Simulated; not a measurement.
# Mn4P4Rb4, a composed functional: a self-consistent calculation at fixed positions

Program: an electronic-structure code (development build), plane waves with its own PAW datasets. The cell is a slab in vacuum. It was generated, and needn't be a real material.

## Input

Lengths are in Å, energies in eV and positions fractional. Keys for the starting density, mixing and convergence are left out.

```yaml
crystal:
  lattice:
    - [8.091562, 0.0, 0.0]
    - [-0.142895, 4.383264, 0.0]
    - [0.0, 0.0, 23.5896141]
  atoms:
    - { symbol: Mn, position: [0.00438, 0.936116, 0.36976493] }
    - { symbol: Mn, position: [0.012873, 0.003316, 0.53807364] }
    - { symbol: Mn, position: [0.022916, 0.529839, 0.44661947] }
    - { symbol: Mn, position: [0.983845, 0.460598, 0.61968977] }
    - { symbol: P, position: [0.170269, 0.521533, 0.36032807] }
    - { symbol: P, position: [0.156394, 0.469198, 0.54890934] }
    - { symbol: P, position: [0.829887, 0.040119, 0.45382641] }
    - { symbol: P, position: [0.809379, 0.956101, 0.63944083] }
    - { symbol: Rb, position: [0.600821, 0.527548, 0.36335596] }
    - { symbol: Rb, position: [0.695887, 0.591827, 0.55350088] }
    - { symbol: Rb, position: [0.32678, 0.939242, 0.44420814] }
    - { symbol: Rb, position: [0.331318, 0.02022, 0.63967194] }
kpoints:
  mp_grid: { grid: [3, 4, 1], shift: [0.5, 0.5, 0.0] }
magnetization:
  spin_polarized: false
scf:
  occupations: { method: fermi_dirac }
  lower_state_search: "off"
hamiltonian:
  pseudopotentials: { kind: paw }
  xc: { exchange: pbe, correlation: lda }
efield:
  axis: 3
  dipole_correction: true
basis:
  ecutwfc: 420
```

## Result

- Free energy: -32020.5251 eV per cell, -2668.3771 eV per atom (its zero depends on the PAW datasets)
- Energy extrapolated to zero smearing: -32020.1912 eV per cell
- Valence electrons: 116
- k-points at the start of the run: 6
- Spin: not polarised

Electrons near each atom are the smooth valence density's integral over a sphere (radii in Å: Mn 1.40, P 1.39, Rb 1.40). The spheres may overlap, only waves up to 11 Å⁻¹ are summed, and the values aren't ionic charges.

| Atom | Electrons |
|---|---|
| Mn 1 | 14.30 |
| Mn 2 | 14.35 |
| Mn 3 | 14.34 |
| Mn 4 | 14.38 |
| P 5 | 4.50 |
| P 6 | 4.72 |
| P 7 | 4.43 |
| P 8 | 4.27 |
| Rb 9 | 7.46 |
| Rb 10 | 7.59 |
| Rb 11 | 7.55 |
| Rb 12 | 7.46 |

Long-wave Fourier components of the smooth valence density, as the integral over the cell of the density times exp(-iG·r), in electrons:

| h k l | d, Å | Re | Im |
|---|---|---|---|
| 0 0 1 | 23.590 | -93.4 | -1.99 |
| 0 0 2 | 11.795 | 40.8 | 2.43 |
| 1 0 0 | 8.087 | 48.8 | -3.36 |
| 0 0 3 | 7.863 | 9.13 | -1.06 |
| 1 0 1 | 7.650 | -43.2 | 2.63 |
| 1 0 -1 | 7.650 | -39.3 | 2.77 |
| 1 0 2 | 6.670 | 26.7 | -1.77 |
| 1 0 -2 | 6.670 | 18.7 | -0.72 |
| 0 0 4 | 5.897 | -31.0 | -0.96 |
| 1 0 3 | 5.638 | -8.74 | 1.73 |
| 1 0 -3 | 5.638 | 3.29 | -1.54 |
| 1 0 4 | 4.765 | -2.06 | -2.26 |
| 1 0 -4 | 4.765 | -17.2 | 2.47 |
| 0 0 5 | 4.718 | 22.7 | 2.05 |

This state isn't known to be the ground state. Spin polarisation was switched off, and a magnetic state may lie much lower.
